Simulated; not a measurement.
# Ir3Pt, r2SCAN: a self-consistent calculation at fixed positions

Program: an electronic-structure code (development build), plane waves with its own PAW datasets. The cell is a known structure type with other elements put in, then strained and with its atoms displaced. It was generated, and needn't be a real material.

## Input

Lengths are in Å, energies in eV and positions fractional. Keys for the starting density, mixing and convergence are left out.

```yaml
crystal:
  lattice:
    - [4.0034, -0.000817, 0.085248]
    - [-0.000817, 4.054197, -0.124254]
    - [0.085248, -0.124254, 4.144426]
  atoms:
    - { symbol: Ir, position: [0.039842, 0.50704, 0.491166] }
    - { symbol: Ir, position: [0.52886, 0.947302, 0.591918] }
    - { symbol: Ir, position: [0.578675, 0.481465, 0.004666] }
    - { symbol: Pt, position: [0.086297, 0.013523, 0.980563] }
kpoints:
  mp_grid: { grid: [5, 5, 4], shift: [0.5, 0.0, 0.0] }
magnetization:
  spin_polarized: false
scf:
  occupations: { method: fermi_dirac }
  lower_state_search: "off"
hamiltonian:
  pseudopotentials: { kind: paw }
  xc: r2scan
basis:
  ecutwfc: 500
```

## Result

- Free energy: -48380.4334 eV per cell, -12095.1084 eV per atom (its zero depends on the PAW datasets)
- Energy extrapolated to zero smearing: -48380.3294 eV per cell
- Valence electrons: 69
- k-points at the start of the run: 51
- Spin: not polarised

Electrons near each atom are the smooth valence density's integral over a sphere (radii in Å: Ir 1.40, Pt 1.40). The spheres may overlap, only waves up to 11 Å⁻¹ are summed, and the values aren't ionic charges.

| Atom | Electrons |
|---|---|
| Ir 1 | 15.80 |
| Ir 2 | 16.02 |
| Ir 3 | 15.85 |
| Pt 4 | 17.10 |

Long-wave Fourier components of the smooth valence density, as its integral over the cell times exp(-iG·r), in electrons:

| h k l | d, Å | Re | Im |
|---|---|---|---|
| 0 0 1 | 4.136 | 2.93 | 7.49 |
| 0 1 0 | 4.049 | 0.32 | 2.03 |
| 1 0 0 | 4.001 | 0.36 | -1.86 |
| 0 1 -1 | 2.985 | 4.54 | -12.4 |
| 1 0 1 | 2.938 | -1.24 | -4.29 |
| 1 1 0 | 2.848 | -1.21 | -8.23 |
| 1 -1 0 | 2.844 | -0.46 | -3.43 |
| 1 0 -1 | 2.817 | -0.58 | 4.29 |
| 0 1 1 | 2.809 | 1.23 | 1.93 |
| 1 -1 1 | 2.427 | 25.4 | -15.4 |
| 1 1 -1 | 2.360 | 25.4 | -5.74 |
| 1 1 1 | 2.332 | 27.5 | -11.5 |
| 1 -1 -1 | 2.268 | 26.1 | -9.45 |
| 0 0 2 | 2.068 | 20.9 | -3.53 |

This state isn't known to be the ground state.
